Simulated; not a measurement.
# Ag2Ge2La, PBE: a self-consistent calculation at fixed positions

Program: an electronic-structure code (development build), plane waves with its own PAW datasets. The cell is a slab in vacuum. It was generated, and needn't be a real material.

## Input

Lengths are in Å, energies in eV and positions fractional. Keys for the starting density, mixing and convergence are left out.

```yaml
crystal:
  lattice:
    - [6.306191, 0.0, 0.0]
    - [-0.004243, -6.374403, 0.0]
    - [0.0, 0.0, 11.725179]
  atoms:
    - { symbol: Ag, position: [0.498188, 0.615666, 0.126549] }
    - { symbol: Ag, position: [0.002559, 0.63191, 0.115617] }
    - { symbol: Ge, position: [0.758397, 0.953083, 0.179038] }
    - { symbol: Ge, position: [0.747409, 0.295424, 0.045988] }
    - { symbol: La, position: [0.249372, 0.117772, 0.116131] }
kpoints:
  mp_grid: { grid: [3, 3, 1], shift: [0.5, 0.0, 0.0] }
magnetization:
  spin_polarized: false
scf:
  occupations: { method: fermi_dirac }
  lower_state_search: "off"
hamiltonian:
  pseudopotentials: { kind: paw }
  xc: pbe
basis:
  ecutwfc: 420
```

## Result

- Free energy: -30019.1590 eV per cell, -6003.8318 eV per atom (its zero depends on the PAW datasets)
- Energy extrapolated to zero smearing: -30019.0978 eV per cell
- Valence electrons: 77
- k-points at the start of the run: 5
- Spin: not polarised

Electrons near each atom are the smooth valence density's integral over a sphere (radii in Å: Ag 1.40, Ge 1.40, La 1.40). The spheres may overlap, only waves up to 11 Å⁻¹ are summed, and the values aren't ionic charges.

| Atom | Electrons |
|---|---|
| Ag 1 | 17.92 |
| Ag 2 | 17.94 |
| Ge 3 | 12.68 |
| Ge 4 | 12.65 |
| La 5 | 8.05 |

Long-wave Fourier components of the smooth valence density, as its integral over the cell times exp(-iG·r), in electrons:

| h k l | d, Å | Re | Im |
|---|---|---|---|
| 0 0 1 | 11.725 | 53.1 | -48.3 |
| 0 1 0 | 6.374 | -9.94 | 10.2 |
| 1 0 0 | 6.306 | 0.50 | 16.8 |
| 0 0 2 | 5.863 | 5.18 | -58.3 |
| 0 1 1 | 5.600 | 1.33 | 6.26 |
| 0 1 -1 | 5.600 | -23.8 | 0.35 |
| 1 0 1 | 5.554 | 10.1 | 11.4 |
| 1 0 -1 | 5.554 | -8.33 | 10.8 |
| 1 -1 0 | 4.485 | -2.10 | 2.07 |
| 1 1 0 | 4.482 | 5.68 | 5.03 |
| 0 1 2 | 4.315 | 3.65 | -0.38 |
| 0 1 -2 | 4.315 | -23.8 | -21.0 |
| 1 0 2 | 4.294 | 9.80 | 1.37 |
| 1 0 -2 | 4.294 | -6.66 | 1.94 |

This state isn't known to be the ground state.
